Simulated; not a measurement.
# Cl6Fe2Pd, a composed functional: a self-consistent calculation at fixed positions

Program: an electronic-structure code (development build), plane waves with its own PAW datasets. The cell is a known structure type with other elements put in, at an estimated volume. It was generated, and needn't be a real material.

## Input

Lengths are in Å, energies in eV and positions fractional. Keys for the starting density, mixing and convergence are left out.

```yaml
crystal:
  lattice:
    - [4.236805, 0.0, 0.0]
    - [-0.523251, 6.648504, 0.0]
    - [-1.124912, -2.053041, 7.632729]
  atoms:
    - { symbol: Cl, position: [0.2553, 0.1941, 0.4451] }
    - { symbol: Cl, position: [0.7447, 0.8059, 0.5549] }
    - { symbol: Fe, position: [0.3147, 0.2397, 0.2179] }
    - { symbol: Fe, position: [0.6853, 0.7603, 0.7821] }
    - { symbol: Cl, position: [0.3039, 0.1428, 0.8408] }
    - { symbol: Cl, position: [0.6961, 0.8572, 0.1592] }
    - { symbol: Pd, position: [0.0, 0.0, 0.0] }
    - { symbol: Cl, position: [0.0946, 0.4893, 0.2182] }
    - { symbol: Cl, position: [0.9054, 0.5107, 0.7818] }
kpoints:
  mp_grid: { grid: [4, 3, 3], shift: [0.0, 0.0, 0.0] }
magnetization:
  spin_polarized: false
scf:
  occupations: { method: fermi_dirac, width: 0.083 }
  lower_state_search: "off"
hamiltonian:
  pseudopotentials: { kind: paw }
  xc: { exchange: pbe, correlation: lyp }
basis:
  ecutwfc: 420
```

## Result

- Free energy: -22416.9636 eV per cell, -2490.7737 eV per atom (its zero depends on the PAW datasets)
- Energy extrapolated to zero smearing: -22416.7963 eV per cell
- Valence electrons: 92
- k-points at the start of the run: 19
- Spin: not polarised

Electrons near each atom are the smooth valence density's integral over a sphere (radii in Å: Cl 1.28, Fe 1.40, Pd 1.40). The spheres may overlap, only waves up to 11 Å⁻¹ are summed, and the values aren't ionic charges.

| Atom | Electrons |
|---|---|
| Cl 1 | 6.32 |
| Cl 2 | 6.32 |
| Fe 3 | 16.35 |
| Fe 4 | 16.35 |
| Cl 5 | 6.23 |
| Cl 6 | 6.23 |
| Pd 7 | 17.63 |
| Cl 8 | 6.31 |
| Cl 9 | 6.31 |

Long-wave Fourier components of the smooth valence density, as its integral over the cell times exp(-iG·r), in electrons:

| h k l | d, Å | Re | Im |
|---|---|---|---|
| 0 0 1 | 7.633 | 20.1 | 0.00 |
| 0 1 0 | 6.420 | 17.7 | 0.00 |
| 0 1 -1 | 5.696 | 38.6 | 0.00 |
| 0 1 1 | 4.384 | -10.3 | 0.00 |
| 1 0 0 | 4.165 | 8.39 | 0.00 |
| 1 0 -1 | 3.941 | 36.0 | 0.00 |
| 0 0 2 | 3.816 | -14.9 | 0.00 |
| 0 1 -2 | 3.734 | 18.4 | 0.00 |
| 1 -1 0 | 3.699 | 41.6 | 0.00 |
| 1 0 1 | 3.425 | -11.8 | 0.00 |
| 1 1 -1 | 3.393 | -3.30 | 0.00 |
| 1 -1 1 | 3.332 | 9.92 | 0.00 |
| 1 -1 -1 | 3.325 | 11.9 | 0.00 |
| 1 1 0 | 3.320 | -31.8 | 0.00 |

This state isn't known to be the ground state.
